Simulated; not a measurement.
# H6Er2O6, PBE: a self-consistent calculation at fixed positions

Program: an electronic-structure code (development build), plane waves with its own PAW datasets. The cell is strained, with displaced atoms. It was generated, and needn't be a real material.

## Input

Lengths are in Å, energies in eV and positions fractional. Keys for the starting density, mixing and convergence are left out.

```yaml
crystal:
  lattice:
    - [6.381762, -0.020906, 0.009722]
    - [-3.208986, 5.472247, 0.018265]
    - [0.005493, 0.015086, 3.604844]
  atoms:
    - { symbol: H, position: [0.203661, 0.119617, 0.237958] }
    - { symbol: H, position: [0.118125, 0.2376, 0.785706] }
    - { symbol: H, position: [0.850429, 0.078619, 0.240611] }
    - { symbol: H, position: [0.787113, 0.870181, 0.746746] }
    - { symbol: H, position: [0.909441, 0.795764, 0.230296] }
    - { symbol: H, position: [0.120275, 0.90149, 0.756213] }
    - { symbol: Er, position: [0.339797, 0.654004, 0.23047] }
    - { symbol: Er, position: [0.672277, 0.351161, 0.771196] }
    - { symbol: O, position: [0.403523, 0.296523, 0.277362] }
    - { symbol: O, position: [0.118062, 0.440318, 0.764891] }
    - { symbol: O, position: [0.693822, 0.11171, 0.24189] }
    - { symbol: O, position: [0.59566, 0.67953, 0.75105] }
    - { symbol: O, position: [0.902994, 0.592482, 0.247753] }
    - { symbol: O, position: [0.299325, 0.908524, 0.780265] }
kpoints:
  mp_grid: { grid: [4, 4, 5], shift: [0.0, 0.5, 0.0] }
magnetization:
  spin_polarized: false
scf:
  occupations: { method: fermi_dirac }
  lower_state_search: "off"
hamiltonian:
  pseudopotentials: { kind: paw }
  xc: pbe
basis:
  ecutwfc: 420
```

## Result

- Free energy: -27675.3054 eV per cell, -1976.8075 eV per atom (its zero depends on the PAW datasets)
- Energy extrapolated to zero smearing: -27674.6795 eV per cell
- Valence electrons: 86
- k-points at the start of the run: 40
- Spin: not polarised

Electrons near each atom are the smooth valence density's integral over a sphere (radii in Å: H 0.66, Er 1.40, O 0.95). The spheres may overlap, only waves up to 11 Å⁻¹ are summed, and the values aren't ionic charges.

| Atom | Electrons |
|---|---|
| H 1 | 0.65 |
| H 2 | 0.58 |
| H 3 | 0.77 |
| H 4 | 0.65 |
| H 5 | 0.60 |
| H 6 | 0.76 |
| Er 7 | 19.93 |
| Er 8 | 19.91 |
| O 9 | 5.63 |
| O 10 | 5.62 |
| O 11 | 5.68 |
| O 12 | 5.65 |
| O 13 | 5.60 |
| O 14 | 5.65 |

Long-wave Fourier components of the smooth valence density, as its integral over the cell times exp(-iG·r), in electrons:

| h k l | d, Å | Re | Im |
|---|---|---|---|
| 1 -1 0 | 5.526 | -17.4 | -1.29 |
| 1 0 0 | 5.494 | -20.5 | 0.01 |
| 0 1 0 | 5.462 | -24.0 | 0.60 |
| 0 0 1 | 3.605 | 5.30 | -0.07 |
| 2 -1 0 | 3.191 | 20.4 | -1.65 |
| 1 -2 0 | 3.171 | 21.6 | -2.06 |
| 1 1 0 | 3.154 | 21.2 | -0.17 |
| 1 0 1 | 3.024 | -16.6 | 0.44 |
| 1 -1 -1 | 3.021 | -20.9 | 0.23 |
| 0 1 1 | 3.020 | 12.3 | -0.55 |
| 1 -1 1 | 3.017 | 14.8 | 0.36 |
| 1 0 -1 | 3.005 | 14.5 | -0.94 |
| 0 1 -1 | 2.997 | -15.0 | 2.11 |
| 2 -2 0 | 2.763 | -18.2 | 0.34 |

This state isn't known to be the ground state.
